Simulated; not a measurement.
# K4H4, a composed functional: a self-consistent calculation at fixed positions

Program: an electronic-structure code (development build), plane waves with its own PAW datasets. The cell is strained, with displaced atoms. It was generated, and needn't be a real material.

## Input

Lengths are in Å, energies in eV and positions fractional. Keys for the starting density, mixing and convergence are left out.

```yaml
crystal:
  lattice:
    - [-5.637276, 0.074038, 0.013206]
    - [-0.013206, -0.093697, 5.665278]
    - [2.737997, 5.599459, 2.732338]
  atoms:
    - { symbol: K, position: [0.013506, 0.978935, 0.034312] }
    - { symbol: K, position: [0.494124, 0.505645, 0.004028] }
    - { symbol: K, position: [0.775351, 0.761576, 0.503448] }
    - { symbol: K, position: [0.225533, 0.28396, 0.474465] }
    - { symbol: H, position: [0.750479, 0.297495, 0.455182] }
    - { symbol: H, position: [0.230965, 0.753675, 0.54751] }
    - { symbol: H, position: [0.02297, 0.469435, 0.028949] }
    - { symbol: H, position: [0.548109, 0.99361, 0.040044] }
kpoints:
  mp_grid: { grid: [4, 4, 3], shift: [0.5, 0.0, 0.0] }
magnetization:
  spin_polarized: false
scf:
  occupations: { method: fermi_dirac }
  lower_state_search: "off"
hamiltonian:
  pseudopotentials: { kind: paw }
  xc: { exchange: r2scan, correlation: pbe }
basis:
  ecutwfc: 500
```

## Result

- Free energy: -6236.5633 eV per cell, -779.5704 eV per atom (its zero depends on the PAW datasets)
- Energy extrapolated to zero smearing: -6236.5633 eV per cell
- Valence electrons: 40
- k-points at the start of the run: 24
- Spin: not polarised

Electrons near each atom are the smooth valence density's integral over a sphere (radii in Å: K 1.40, H 0.66). The spheres may overlap, only waves up to 11 Å⁻¹ are summed, and the values aren't ionic charges.

| Atom | Electrons |
|---|---|
| K 1 | 7.83 |
| K 2 | 7.85 |
| K 3 | 7.85 |
| K 4 | 7.84 |
| H 5 | 0.62 |
| H 6 | 0.62 |
| H 7 | 0.62 |
| H 8 | 0.61 |

Long-wave Fourier components of the smooth valence density, as its integral over the cell times exp(-iG·r), in electrons:

| h k l | d, Å | Re | Im |
|---|---|---|---|
| 0 0 1 | 5.679 | -0.04 | -3.22 |
| 0 1 0 | 5.136 | -1.35 | 1.18 |
| 1 0 0 | 5.102 | 2.30 | -0.66 |
| 0 1 1 | 5.002 | -0.69 | -0.34 |
| 1 0 -1 | 4.997 | -1.76 | 0.58 |
| 1 1 0 | 4.005 | 0.15 | 2.11 |
| 1 -1 -1 | 3.984 | 0.03 | 0.46 |
| 1 -1 0 | 3.328 | 17.9 | 0.92 |
| 1 1 -1 | 3.281 | 17.9 | -0.81 |
| 1 1 1 | 3.266 | 17.9 | -1.08 |
| 1 -1 -2 | 3.199 | 17.9 | 1.27 |
| 0 1 -1 | 3.197 | 2.11 | 1.34 |
| 1 0 1 | 3.182 | -2.34 | -1.61 |
| 1 0 -2 | 3.105 | 0.48 | 1.44 |

This state isn't known to be the ground state.
